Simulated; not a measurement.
# Cr2F2Si2, HSE06: a self-consistent calculation at fixed positions

Program: an electronic-structure code (development build), plane waves with its own PAW datasets. The cell is a known structure type with other elements put in, at an estimated volume. It was generated, and needn't be a real material.

## Input

Lengths are in Å, energies in eV and positions fractional. Keys for the starting density, mixing and convergence are left out.

```yaml
crystal:
  lattice:
    - [3.45215589, 0.0, 0.0]
    - [0.0, 3.45215589, 0.0]
    - [0.0, 0.0, 7.77715691]
  atoms:
    - { symbol: Cr, position: [0.0, 0.5, 0.27], spin: 3.0 }
    - { symbol: Cr, position: [0.5, 0.0, 0.73], spin: -3.0 }
    - { symbol: F, position: [0.0, 0.5, 0.625] }
    - { symbol: F, position: [0.5, 0.0, 0.375] }
    - { symbol: Si, position: [0.0, 0.0, 0.0] }
    - { symbol: Si, position: [0.5, 0.5, 0.0] }
kpoints:
  mp_grid: { grid: [3, 3, 1], shift: [0, 0, 0] }
magnetization:
  spin_polarized: true
scf:
  occupations: { method: fermi_dirac }
hamiltonian:
  pseudopotentials: { kind: paw }
  xc: hse06
basis:
  ecutwfc: 420
```

## Result

The hybrid ran on the mesh above. Its free energy and density were then corrected to a 5×5×3 mesh, by adding the change that a PBE run showed between the two meshes.

- Free energy: -9641.6811 eV per cell, -1606.9469 eV per atom (its zero depends on the PAW datasets)
- Valence electrons: 50
- Spin: collinear
- Total spin moment of the cell: about 0.0 μB

Electrons near each atom are the smooth valence density's integral over a sphere (radii in Å: Cr 1.40, F 0.96, Si 1.40). The spheres may overlap, only waves up to 11 Å⁻¹ are summed, and the values aren't ionic charges. The spin moments are the program's own, from other spheres that don't overlap.

| Atom | Electrons | Spin moment, μB |
|---|---|---|
| Cr 1 | 12.79 | 3.78 |
| Cr 2 | 12.79 | -3.78 |
| F 3 | 6.68 | -0.04 |
| F 4 | 6.68 | 0.04 |
| Si 5 | 3.59 | 0.00 |
| Si 6 | 3.56 | 0.00 |

Long-wave Fourier components of the smooth valence density, as its integral over the cell times exp(-iG·r), in electrons:

| h k l | d, Å | Re | Im |
|---|---|---|---|
| 0 0 1 | 7.777 | -6.19 | 0.00 |
| 0 0 2 | 3.889 | -17.1 | 0.00 |
| 0 1 1 | 3.155 | 0.02 | 11.2 |
| 0 1 -1 | 3.155 | 0.02 | -11.2 |
| 1 0 1 | 3.155 | 0.02 | -11.2 |
| 1 0 -1 | 3.155 | 0.02 | 11.2 |
| 0 0 3 | 2.592 | 14.2 | 0.00 |
| 0 1 2 | 2.582 | 0.02 | 6.10 |
| 0 1 -2 | 2.582 | 0.02 | -6.10 |
| 1 0 2 | 2.582 | 0.02 | -6.10 |
| 1 0 -2 | 2.582 | 0.02 | 6.10 |
| 1 1 0 | 2.441 | -25.2 | 0.00 |
| 1 -1 0 | 2.441 | -25.1 | 0.00 |
| 1 1 1 | 2.329 | 9.11 | 0.00 |

This state isn't known to be the ground state. A hybrid can settle in a wrong state on a partly filled d or f shell, so these values are doubtful.
